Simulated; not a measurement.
# Hg8Na3, PBE: a self-consistent calculation at fixed positions

Program: an electronic-structure code (development build), plane waves with its own PAW datasets. The cell is a crystal's, with a point defect. It was generated, and needn't be a real material.

## Input

Lengths are in Å, energies in eV and positions fractional. Keys for the starting density, mixing and convergence are left out.

```yaml
crystal:
  lattice:
    - [2.59997, 4.413651, -6.520339]
    - [-2.558283, 4.448857, 0.039957]
    - [2.555189, 4.506345, 6.565395]
  atoms:
    - { symbol: Hg, position: [0.042763, 0.315408, 0.291496] }
    - { symbol: Hg, position: [0.552432, 0.370087, 0.781825] }
    - { symbol: Hg, position: [0.308477, 0.360592, 0.044432] }
    - { symbol: Hg, position: [0.79119, 0.330384, 0.536255] }
    - { symbol: Hg, position: [0.230392, 0.65433, 0.461071] }
    - { symbol: Hg, position: [0.696596, 0.659991, 0.943114] }
    - { symbol: Hg, position: [0.455287, 0.659077, 0.203841] }
    - { symbol: Hg, position: [0.946219, 0.657592, 0.705962] }
    - { symbol: Na, position: [0.510297, 0.968404, 0.503719] }
    - { symbol: Na, position: [0.235495, 0.030321, 0.719364] }
    - { symbol: Na, position: [0.74466, 0.035099, 0.235868] }
kpoints:
  mp_grid: { grid: [3, 4, 3], shift: [0.5, 0.5, 0.5] }
magnetization:
  spin_polarized: false
scf:
  occupations: { method: fermi_dirac }
  lower_state_search: "off"
hamiltonian:
  pseudopotentials: { kind: paw }
  xc: pbe
basis:
  ecutwfc: 420
```

## Result

- Free energy: -114968.4567 eV per cell, -10451.6779 eV per atom (its zero depends on the PAW datasets)
- Energy extrapolated to zero smearing: -114968.3795 eV per cell
- Valence electrons: 187
- k-points at the start of the run: 18
- Spin: not polarised

Electrons near each atom are the smooth valence density's integral over a sphere (radii in Å: Hg 1.40, Na 1.40). The spheres may overlap, only waves up to 11 Å⁻¹ are summed, and the values aren't ionic charges.

| Atom | Electrons |
|---|---|
| Hg 1 | 18.53 |
| Hg 2 | 18.61 |
| Hg 3 | 18.56 |
| Hg 4 | 18.57 |
| Hg 5 | 18.57 |
| Hg 6 | 18.58 |
| Hg 7 | 18.59 |
| Hg 8 | 18.54 |
| Na 9 | 8.27 |
| Na 10 | 8.23 |
| Na 11 | 8.23 |

Long-wave Fourier components of the smooth valence density, as its integral over the cell times exp(-iG·r), in electrons:

| h k l | d, Å | Re | Im |
|---|---|---|---|
| 0 0 1 | 7.372 | -10.9 | 1.46 |
| 1 0 0 | 7.364 | -13.5 | 2.36 |
| 1 0 -1 | 6.542 | -4.30 | 0.77 |
| 0 1 1 | 4.803 | -15.4 | -2.41 |
| 1 1 0 | 4.752 | 2.51 | -6.05 |
| 1 0 1 | 4.458 | -44.6 | 1.63 |
| 1 1 1 | 4.454 | -30.2 | 0.19 |
| 0 1 0 | 4.441 | -47.9 | -0.68 |
| 1 0 -2 | 3.920 | -5.95 | -4.12 |
| 2 0 -1 | 3.916 | -6.38 | 0.09 |
| 0 1 2 | 3.706 | -8.14 | 0.50 |
| 1 -1 -1 | 3.697 | -9.20 | -5.30 |
| 0 0 2 | 3.686 | -7.78 | -4.75 |
| 2 0 0 | 3.682 | -8.27 | 2.12 |

This state isn't known to be the ground state.
